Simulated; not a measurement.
# O8Hf4, PBE: a self-consistent calculation at fixed positions

Program: an electronic-structure code (development build), plane waves with its own PAW datasets. The cell matches entry 1528988 of the Crystallography Open Database, at 1.026 times its volume per atom.

## Input

Lengths are in Å, energies in eV and positions fractional. Keys for the starting density, mixing and convergence are left out.

```yaml
crystal:
  lattice:
    - [5.161969, 0.0, 0.0]
    - [0.0, 5.23025, 0.0]
    - [-0.866037, 0.0, 5.258662]
  atoms:
    - { symbol: O, position: [0.4487, 0.7581, 0.4801] }
    - { symbol: O, position: [0.5513, 0.2581, 0.0199] }
    - { symbol: O, position: [0.5513, 0.2419, 0.5199] }
    - { symbol: O, position: [0.4487, 0.7419, 0.9801] }
    - { symbol: Hf, position: [0.2755, 0.0397, 0.208] }
    - { symbol: Hf, position: [0.7245, 0.5397, 0.292] }
    - { symbol: Hf, position: [0.7245, 0.9603, 0.792] }
    - { symbol: Hf, position: [0.2755, 0.4603, 0.708] }
    - { symbol: O, position: [0.0742, 0.3316, 0.3467] }
    - { symbol: O, position: [0.9258, 0.8316, 0.1533] }
    - { symbol: O, position: [0.9258, 0.6684, 0.6533] }
    - { symbol: O, position: [0.0742, 0.1684, 0.8467] }
kpoints:
  mp_grid: { grid: [4, 4, 4], shift: [0.5, 0.5, 0.0] }
magnetization:
  spin_polarized: false
scf:
  occupations: { method: methfessel_paxton, width: 0.0527 }
  lower_state_search: "off"
hamiltonian:
  pseudopotentials: { kind: paw }
  xc: pbe
basis:
  ecutwfc: 420
```

## Result

- Free energy: -67446.6914 eV per cell, -5620.5576 eV per atom (its zero depends on the PAW datasets)
- Energy extrapolated to zero smearing: -67446.6914 eV per cell
- Valence electrons: 152
- k-points at the start of the run: 16
- Spin: not polarised

Electrons near each atom are the smooth valence density's integral over a sphere (radii in Å: O 0.95, Hf 1.40). The spheres may overlap, only waves up to 11 Å⁻¹ are summed, and the values aren't ionic charges.

| Atom | Electrons |
|---|---|
| O 1 | 5.78 |
| O 2 | 5.78 |
| O 3 | 5.78 |
| O 4 | 5.78 |
| Hf 5 | 24.24 |
| Hf 6 | 24.24 |
| Hf 7 | 24.24 |
| Hf 8 | 24.24 |
| O 9 | 5.81 |
| O 10 | 5.81 |
| O 11 | 5.81 |
| O 12 | 5.81 |

Long-wave Fourier components of the smooth valence density, as its integral over the cell times exp(-iG·r), in electrons:

| h k l | d, Å | Re | Im |
|---|---|---|---|
| 1 0 0 | 5.093 | -15.1 | 0.00 |
| 0 1 1 | 3.708 | 24.4 | 0.00 |
| 0 1 -1 | 3.708 | 24.4 | 0.00 |
| 1 1 0 | 3.649 | -20.3 | 0.00 |
| 1 -1 0 | 3.649 | 20.3 | 0.00 |
| 1 1 -1 | 3.176 | 65.6 | 0.00 |
| 1 -1 -1 | 3.176 | 65.6 | 0.00 |
| 1 1 1 | 2.847 | -56.1 | 0.00 |
| 1 -1 1 | 2.847 | -56.1 | 0.00 |
| 0 0 2 | 2.629 | -44.5 | 0.00 |
| 0 2 0 | 2.615 | 30.3 | 0.00 |
| 2 0 0 | 2.547 | -36.0 | 0.00 |
| 1 0 -2 | 2.508 | 11.2 | 0.00 |
| 0 1 2 | 2.349 | 1.34 | 0.00 |

This state isn't known to be the ground state.
